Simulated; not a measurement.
# GeS4Cu2Zn, LDA +U: a self-consistent calculation at fixed positions

Program: an electronic-structure code (development build), plane waves with its own PAW datasets. The cell is a known structure type with other elements put in, then strained and with its atoms displaced. It was generated, and needn't be a real material.

## Input

Lengths are in Å, energies in eV and positions fractional. Keys for the starting density, mixing and convergence are left out.

```yaml
crystal:
  lattice:
    - [0.041541, 5.257992, -0.0456]
    - [5.266877, 0.041541, 0.013097]
    - [2.641157, 2.695212, -5.3168]
  atoms:
    - { symbol: Ge, position: [0.495469, 0.486105, 0.986264] }
    - { symbol: S, position: [0.611851, 0.608028, 0.249811] }
    - { symbol: S, position: [0.374329, 0.947913, 0.739661] }
    - { symbol: S, position: [0.115426, 0.080892, 0.258969] }
    - { symbol: S, position: [0.866394, 0.325742, 0.728509] }
    - { symbol: Cu, position: [0.778966, 0.252608, 0.494109] }
    - { symbol: Cu, position: [0.283049, 0.769472, 0.486049] }
    - { symbol: Zn, position: [0.026421, 0.993412, 0.987969] }
kpoints:
  mp_grid: { grid: [4, 4, 4], shift: [0.5, 0.5, 0.5] }
magnetization:
  spin_polarized: true
scf:
  occupations: { method: fermi_dirac, width: 0.1172 }
hamiltonian:
  pseudopotentials: { kind: paw }
  xc: lda
  hubbard:
    projectors: all-electron-ortho-atomic
    sites: [{ species: Cu, l: d, u_eff: 1.53 }]
    double_counting: amf
basis:
  ecutwfc: 420
```

## Result

- Free energy: -24053.2306 eV per cell, -3006.6538 eV per atom (its zero depends on the PAW datasets)
- Energy extrapolated to zero smearing: -24053.1904 eV per cell
- Valence electrons: 88
- k-points at the start of the run: 32
- Spin: collinear, with every site's spin moment under 0.01 μB

Electrons near each atom are the smooth valence density's integral over a sphere (radii in Å: Ge 1.40, S 1.32, Cu 1.40, Zn 1.40). The spheres may overlap, only waves up to 11 Å⁻¹ are summed, and the values aren't ionic charges.

| Atom | Electrons |
|---|---|
| Ge 1 | 12.87 |
| S 2 | 5.41 |
| S 3 | 5.66 |
| S 4 | 5.51 |
| S 5 | 5.67 |
| Cu 6 | 19.38 |
| Cu 7 | 18.78 |
| Zn 8 | 12.07 |

Long-wave Fourier components of the smooth valence density, as its integral over the cell times exp(-iG·r), in electrons:

| h k l | d, Å | Re | Im |
|---|---|---|---|
| 0 0 1 | 5.300 | -13.2 | -0.35 |
| 1 0 1 | 4.742 | -2.46 | -2.33 |
| 0 1 0 | 4.726 | 2.84 | -2.52 |
| 0 1 1 | 4.707 | 0.49 | 1.44 |
| 1 0 0 | 4.677 | -2.27 | -1.86 |
| 1 1 1 | 3.750 | -11.8 | 6.74 |
| 1 -1 0 | 3.691 | -11.3 | -0.11 |
| 1 1 2 | 3.074 | 45.0 | 9.00 |
| 1 -1 1 | 3.052 | 47.6 | -13.0 |
| 1 1 0 | 3.049 | 47.4 | -17.7 |
| 1 -1 -1 | 3.007 | 46.6 | 0.86 |
| 1 0 2 | 2.956 | 0.85 | -2.13 |
| 0 1 -1 | 2.941 | -5.21 | -0.69 |
| 0 1 2 | 2.927 | -2.73 | 0.44 |

This state isn't known to be the ground state.
